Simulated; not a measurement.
# WBa2HgO6, a composed functional: a self-consistent calculation at fixed positions

Program: an electronic-structure code (development build), plane waves with its own PAW datasets. The cell is a known structure type with other elements put in, at an estimated volume. It was generated, and needn't be a real material.

## Input

Lengths are in Å, energies in eV and positions fractional. Keys for the starting density, mixing and convergence are left out.

```yaml
crystal:
  lattice:
    - [0.0, 4.21696812, 4.21696812]
    - [4.21696812, 0.0, 4.21696812]
    - [4.21696812, 4.21696812, 0.0]
  atoms:
    - { symbol: W, position: [0.0, 0.0, 0.0] }
    - { symbol: Ba, position: [0.25, 0.25, 0.25] }
    - { symbol: Ba, position: [0.75, 0.75, 0.75] }
    - { symbol: Hg, position: [0.5, 0.5, 0.5] }
    - { symbol: O, position: [0.776, 0.224, 0.224] }
    - { symbol: O, position: [0.224, 0.776, 0.224] }
    - { symbol: O, position: [0.224, 0.776, 0.776] }
    - { symbol: O, position: [0.776, 0.224, 0.776] }
    - { symbol: O, position: [0.224, 0.224, 0.776] }
    - { symbol: O, position: [0.776, 0.776, 0.224] }
kpoints:
  mp_grid: { grid: [4, 4, 4], shift: [0.0, 0.0, 0.0] }
magnetization:
  spin_polarized: false
scf:
  occupations: { method: gaussian, width: 0.2947 }
  lower_state_search: "off"
hamiltonian:
  pseudopotentials: { kind: paw }
  xc: { exchange: { pbe: 0.17, rpw86: 0.83 }, correlation: lda }
basis:
  ecutwfc: 420
```

## Result

- Free energy: -40114.7419 eV per cell, -4011.4742 eV per atom (its zero depends on the PAW datasets)
- Energy extrapolated to zero smearing: -40114.7419 eV per cell
- Valence electrons: 90
- k-points at the start of the run: 8
- Spin: not polarised

Electrons near each atom are the smooth valence density's integral over a sphere (radii in Å: W 1.40, Ba 1.40, Hg 1.40, O 0.95). The spheres may overlap, only waves up to 11 Å⁻¹ are summed, and the values aren't ionic charges.

| Atom | Electrons |
|---|---|
| W 1 | 13.78 |
| Ba 2 | 7.34 |
| Ba 3 | 7.34 |
| Hg 4 | 18.54 |
| O 5 | 5.79 |
| O 6 | 5.79 |
| O 7 | 5.79 |
| O 8 | 5.79 |
| O 9 | 5.79 |
| O 10 | 5.79 |

Long-wave Fourier components of the smooth valence density, as its integral over the cell times exp(-iG·r), in electrons:

| h k l | d, Å | Re | Im |
|---|---|---|---|
| 0 0 1 | 4.869 | -0.65 | 0.00 |
| 0 1 0 | 4.869 | -0.65 | 0.00 |
| 1 0 0 | 4.869 | -0.65 | 0.00 |
| 1 1 1 | 4.869 | -0.65 | 0.00 |
| 0 1 1 | 4.217 | 25.1 | 0.00 |
| 1 0 1 | 4.217 | 25.1 | 0.00 |
| 1 1 0 | 4.217 | 25.1 | 0.00 |
| 0 1 -1 | 2.982 | 18.1 | 0.00 |
| 1 0 -1 | 2.982 | 18.1 | 0.00 |
| 1 1 2 | 2.982 | 18.1 | 0.00 |
| 1 2 1 | 2.982 | 18.1 | 0.00 |
| 1 -1 0 | 2.982 | 18.1 | 0.00 |
| 2 1 1 | 2.982 | 18.1 | 0.00 |
| 0 1 2 | 2.543 | -6.15 | 0.00 |

This state isn't known to be the ground state.
